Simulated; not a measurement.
# S2Au3Cs, r2SCAN: a self-consistent calculation at fixed positions

Program: an electronic-structure code (development build), plane waves with its own PAW datasets. The cell is strained, with displaced atoms. It was generated, and needn't be a real material. It carries a charge of +2 e.

## Input

Lengths are in Å, energies in eV and positions fractional. Keys for the starting density, mixing and convergence are left out.

```yaml
crystal:
  lattice:
    - [5.983259, 0.001524, -0.055304]
    - [-2.99031, 5.187107, 0.047245]
    - [-0.045373, 0.018561, 4.889069]
  atoms:
    - { symbol: S, position: [0.669171, 0.337112, 0.279132] }
    - { symbol: S, position: [0.359613, 0.696415, 0.695254] }
    - { symbol: Au, position: [0.493923, 0.012618, 0.968598] }
    - { symbol: Au, position: [0.034742, 0.49799, 0.993677] }
    - { symbol: Au, position: [0.533666, 0.489464, 0.99043] }
    - { symbol: Cs, position: [0.039177, 0.990567, 0.514083] }
kpoints:
  mp_grid: { grid: [4, 4, 4], shift: [0.0, 0.5, 0.5] }
magnetization:
  spin_polarized: false
scf:
  occupations: { method: fermi_dirac }
  lower_state_search: "off"
hamiltonian:
  pseudopotentials: { kind: paw }
  xc: r2scan
total_charge: 2
basis:
  ecutwfc: 500
```

## Result

- Free energy: -47007.4514 eV per cell, -7834.5752 eV per atom (its zero depends on the PAW datasets)
- Energy extrapolated to zero smearing: -47007.3585 eV per cell
- Valence electrons: 76
- k-points at the start of the run: 32
- Spin: not polarised

Electrons near each atom are the smooth valence density's integral over a sphere (radii in Å: S 1.32, Au 1.40, Cs 1.40). The spheres may overlap, only waves up to 11 Å⁻¹ are summed, and the values aren't ionic charges.

| Atom | Electrons |
|---|---|
| S 1 | 5.78 |
| S 2 | 5.60 |
| Au 3 | 18.00 |
| Au 4 | 17.78 |
| Au 5 | 18.01 |
| Cs 6 | 6.62 |

Long-wave Fourier components of the smooth valence density, as the integral over the cell of the density times exp(-iG·r), in electrons:

| h k l | d, Å | Re | Im |
|---|---|---|---|
| 0 1 0 | 5.188 | -13.7 | -1.75 |
| 1 0 0 | 5.184 | -15.1 | -1.74 |
| 1 -1 0 | 5.181 | -14.8 | -4.46 |
| 0 0 1 | 4.888 | 38.3 | 4.93 |
| 1 -1 -1 | 3.591 | -11.3 | 0.68 |
| 1 0 -1 | 3.579 | -21.2 | 3.60 |
| 0 1 1 | 3.571 | -22.2 | -0.55 |
| 0 1 -1 | 3.544 | -11.4 | -5.11 |
| 1 0 1 | 3.535 | -10.6 | -2.19 |
| 1 -1 1 | 3.521 | -20.7 | -3.40 |
| 1 1 0 | 2.995 | -3.73 | -0.33 |
| 1 -2 0 | 2.993 | -3.30 | -1.53 |
| 2 -1 0 | 2.991 | -1.74 | 10.4 |
| 0 2 0 | 2.594 | 29.8 | 0.78 |

This state isn't known to be the ground state.
